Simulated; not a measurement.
# RhLu, PBE: a self-consistent calculation at fixed positions

Program: an electronic-structure code (development build), plane waves with its own PAW datasets. The cell matches entry 1523660 of the Crystallography Open Database, at 1.022 times its volume per atom.

## Input

Lengths are in Å, energies in eV and positions fractional. Keys for the starting density, mixing and convergence are left out.

```yaml
crystal:
  lattice:
    - [3.358045, 0.0, 0.0]
    - [0.0, 3.358045, 0.0]
    - [0.0, 0.0, 3.358045]
  atoms:
    - { symbol: Rh, position: [0.5, 0.5, 0.5] }
    - { symbol: Lu, position: [0.0, 0.0, 0.0] }
kpoints:
  mp_grid: { grid: [5, 5, 5], shift: [0.0, 0.0, 0.0] }
magnetization:
  spin_polarized: false
scf:
  occupations: { method: fermi_dirac }
  lower_state_search: "off"
hamiltonian:
  pseudopotentials: { kind: paw }
  xc: pbe
basis:
  ecutwfc: 420
```

## Result

- Free energy: -21137.3023 eV per cell, -10568.6512 eV per atom (its zero depends on the PAW datasets)
- Energy extrapolated to zero smearing: -21137.3007 eV per cell
- Valence electrons: 42
- k-points at the start of the run: 10
- Spin: not polarised

Electrons near each atom are the smooth valence density's integral over a sphere (radii in Å: Rh 1.40, Lu 1.40). The spheres may overlap, only waves up to 11 Å⁻¹ are summed, and the values aren't ionic charges.

| Atom | Electrons |
|---|---|
| Rh 1 | 16.28 |
| Lu 2 | 23.02 |

Long-wave Fourier components of the smooth valence density, as its integral over the cell times exp(-iG·r), in electrons:

| h k l | d, Å | Re | Im |
|---|---|---|---|
| 0 0 1 | 3.358 | 6.56 | 0.00 |
| 0 1 0 | 3.358 | 6.56 | 0.00 |
| 1 0 0 | 3.358 | 6.56 | 0.00 |
| 0 1 1 | 2.374 | 23.1 | 0.00 |
| 0 1 -1 | 2.374 | 23.1 | 0.00 |
| 1 0 1 | 2.374 | 23.1 | 0.00 |
| 1 0 -1 | 2.374 | 23.1 | 0.00 |
| 1 1 0 | 2.374 | 23.1 | 0.00 |
| 1 -1 0 | 2.374 | 23.1 | 0.00 |
| 1 1 1 | 1.939 | 5.89 | 0.00 |
| 1 1 -1 | 1.939 | 5.89 | 0.00 |
| 1 -1 1 | 1.939 | 5.89 | 0.00 |
| 1 -1 -1 | 1.939 | 5.89 | 0.00 |
| 0 0 2 | 1.679 | 15.0 | 0.00 |

This state isn't known to be the ground state.
